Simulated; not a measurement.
# Al15As16, r2SCAN: a self-consistent calculation at fixed positions

Program: an electronic-structure code (development build), plane waves with its own PAW datasets. The cell is a crystal's, with a point defect. It was generated, and needn't be a real material.

## Input

Lengths are in Å, energies in eV and positions fractional. Keys for the starting density, mixing and convergence are left out.

```yaml
crystal:
  lattice:
    - [-5.69761705, 5.69761705, 5.69761705]
    - [5.69761705, -5.69761705, 5.69761705]
    - [5.69761705, 5.69761705, -5.69761705]
  atoms:
    - { symbol: Al, position: [0.0, 0.25, 0.75] }
    - { symbol: Al, position: [0.0, 0.5, 0.5] }
    - { symbol: Al, position: [0.0, 0.75, 0.25] }
    - { symbol: Al, position: [0.25, 0.0, 0.75] }
    - { symbol: Al, position: [0.25, 0.25, 0.5] }
    - { symbol: Al, position: [0.25, 0.5, 0.25] }
    - { symbol: Al, position: [0.25, 0.75, 0.0] }
    - { symbol: Al, position: [0.5, 0.0, 0.5] }
    - { symbol: Al, position: [0.5, 0.25, 0.25] }
    - { symbol: Al, position: [0.5, 0.5, 0.0] }
    - { symbol: Al, position: [0.5, 0.75, 0.75] }
    - { symbol: Al, position: [0.75, 0.0, 0.25] }
    - { symbol: Al, position: [0.75, 0.25, 0.0] }
    - { symbol: Al, position: [0.75, 0.5, 0.75] }
    - { symbol: Al, position: [0.75, 0.75, 0.5] }
    - { symbol: As, position: [0.259887828, 0.259887828, 0.259887828], spin: 0.75 }
    - { symbol: As, position: [0.25, 0.5, 0.0] }
    - { symbol: As, position: [0.25, 0.75, 0.75] }
    - { symbol: As, position: [0.25, 0.0, 0.5] }
    - { symbol: As, position: [0.5, 0.25, 0.0] }
    - { symbol: As, position: [0.5, 0.5, 0.75] }
    - { symbol: As, position: [0.5, 0.75, 0.5] }
    - { symbol: As, position: [0.5, 0.0, 0.25] }
    - { symbol: As, position: [0.75, 0.25, 0.75] }
    - { symbol: As, position: [0.75, 0.5, 0.5] }
    - { symbol: As, position: [0.75, 0.75, 0.25] }
    - { symbol: As, position: [0.740112172, 0.0, 0.0], spin: 0.75 }
    - { symbol: As, position: [0.0, 0.25, 0.5] }
    - { symbol: As, position: [0.0, 0.5, 0.25] }
    - { symbol: As, position: [0.0, 0.740112172, 0.0], spin: 0.75 }
    - { symbol: As, position: [0.0, 0.0, 0.740112172], spin: 0.75 }
kpoints:
  mp_grid: { grid: [3, 3, 3], shift: [0.5, 0.5, 0.5] }
magnetization:
  spin_polarized: true
scf:
  occupations: { method: fermi_dirac }
hamiltonian:
  pseudopotentials: { kind: paw }
  xc: r2scan
basis:
  ecutwfc: 500
```

## Result

- Free energy: -85954.8191 eV per cell, -2772.7361 eV per atom (its zero depends on the PAW datasets)
- Energy extrapolated to zero smearing: -85954.7652 eV per cell
- Valence electrons: 285
- k-points at the start of the run: 4
- Spin: collinear

Electrons near each atom are the smooth valence density's integral over a sphere (radii in Å: Al 1.40, As 1.40). The spheres may overlap, only waves up to 11 Å⁻¹ are summed, and the values aren't ionic charges. The spin moments are the program's own, from other spheres that don't overlap.

| Atom | Electrons | Spin moment, μB |
|---|---|---|
| Al 1 | 2.17 | 0.00 |
| Al 2 | 2.15 | 0.01 |
| Al 3 | 2.17 | 0.00 |
| Al 4 | 2.17 | 0.00 |
| Al 5 | 2.17 | 0.00 |
| Al 6 | 2.17 | 0.00 |
| Al 7 | 2.17 | 0.00 |
| Al 8 | 2.15 | 0.01 |
| Al 9 | 2.17 | 0.00 |
| Al 10 | 2.15 | 0.01 |
| Al 11 | 2.17 | 0.00 |
| Al 12 | 2.17 | 0.00 |
| Al 13 | 2.17 | 0.00 |
| Al 14 | 2.17 | 0.00 |
| Al 15 | 2.17 | 0.00 |
| As 16 | 14.16 | 0.24 |
| As 17 | 14.33 | 0.02 |
| As 18 | 14.33 | 0.02 |
| As 19 | 14.33 | 0.02 |
| As 20 | 14.33 | 0.02 |
| As 21 | 14.33 | 0.02 |
| As 22 | 14.33 | 0.02 |
| As 23 | 14.33 | 0.02 |
| As 24 | 14.33 | 0.02 |
| As 25 | 14.33 | 0.02 |
| As 26 | 14.33 | 0.02 |
| As 27 | 14.16 | 0.24 |
| As 28 | 14.33 | 0.02 |
| As 29 | 14.33 | 0.02 |
| As 30 | 14.16 | 0.24 |
| As 31 | 14.16 | 0.24 |

Long-wave Fourier components of the smooth valence density, as its integral over the cell times exp(-iG·r), in electrons:

| h k l | d, Å | Re | Im |
|---|---|---|---|
| 0 0 1 | 8.058 | -4.06 | 0.00 |
| 0 1 0 | 8.058 | -4.06 | 0.00 |
| 0 1 -1 | 8.058 | -4.06 | 0.00 |
| 1 0 0 | 8.058 | -4.06 | 0.00 |
| 1 0 -1 | 8.058 | -4.06 | 0.00 |
| 1 -1 0 | 8.058 | -4.06 | 0.00 |
| 1 1 -1 | 5.698 | -5.11 | 0.00 |
| 1 -1 1 | 5.698 | -5.11 | 0.00 |
| 1 -1 -1 | 5.698 | -5.11 | 0.00 |
| 0 1 1 | 4.652 | -2.86 | 1.47 |
| 0 1 -2 | 4.652 | -2.86 | 1.47 |
| 0 2 -1 | 4.652 | -2.86 | -1.47 |
| 1 0 1 | 4.652 | -2.86 | 1.47 |
| 1 0 -2 | 4.652 | -2.86 | 1.47 |

This state isn't known to be the ground state.
